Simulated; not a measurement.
# TaSb, r2SCAN: a self-consistent calculation at fixed positions

Program: an electronic-structure code (development build), plane waves with its own PAW datasets. The cell is a known structure type with other elements put in, then strained and with its atoms displaced. It was generated, and needn't be a real material.

## Input

Lengths are in Å, energies in eV and positions fractional. Keys for the starting density, mixing and convergence are left out.

```yaml
crystal:
  lattice:
    - [-0.019699, 2.9646, 2.925389]
    - [2.960588, 0.001612, 2.904078]
    - [2.98418, 2.966881, -0.02198]
  atoms:
    - { symbol: Ta, position: [0.977657, 0.995182, 0.019789] }
    - { symbol: Sb, position: [0.503336, 0.50722, 0.50744] }
kpoints:
  mp_grid: { grid: [5, 5, 5], shift: [0.5, 0.5, 0.0] }
magnetization:
  spin_polarized: false
scf:
  occupations: { method: cold, width: 0.0185 }
  lower_state_search: "off"
hamiltonian:
  pseudopotentials: { kind: paw }
  xc: r2scan
basis:
  ecutwfc: 500
```

## Result

- Free energy: -16441.8249 eV per cell, -8220.9125 eV per atom (its zero depends on the PAW datasets)
- Energy extrapolated to zero smearing: -16441.8248 eV per cell
- Valence electrons: 28
- k-points at the start of the run: 63
- Spin: not polarised

Electrons near each atom are the smooth valence density's integral over a sphere (radii in Å: Ta 1.40, Sb 1.40). The spheres may overlap, only waves up to 11 Å⁻¹ are summed, and the values aren't ionic charges.

| Atom | Electrons |
|---|---|
| Ta 1 | 10.87 |
| Sb 2 | 13.26 |

Long-wave Fourier components of the smooth valence density, as its integral over the cell times exp(-iG·r), in electrons:

| h k l | d, Å | Re | Im |
|---|---|---|---|
| 0 0 1 | 3.433 | -2.44 | -0.48 |
| 1 0 0 | 3.430 | -2.46 | 1.29 |
| 1 1 1 | 3.399 | -2.33 | 1.48 |
| 0 1 0 | 3.397 | -2.38 | 0.68 |
| 0 1 1 | 2.982 | 15.2 | -1.41 |
| 1 0 1 | 2.965 | 15.1 | -0.48 |
| 1 1 0 | 2.925 | 14.8 | 0.51 |
| 1 1 2 | 2.104 | 9.94 | -1.29 |
| 1 0 -1 | 2.104 | 9.89 | 1.16 |
| 1 -1 0 | 2.101 | 9.99 | 0.57 |
| 0 1 -1 | 2.083 | 9.83 | 0.59 |
| 2 1 1 | 2.082 | 9.77 | -0.12 |
| 1 2 1 | 2.073 | 9.75 | -0.68 |
| 0 1 2 | 1.802 | -2.31 | 0.09 |

This state isn't known to be the ground state.
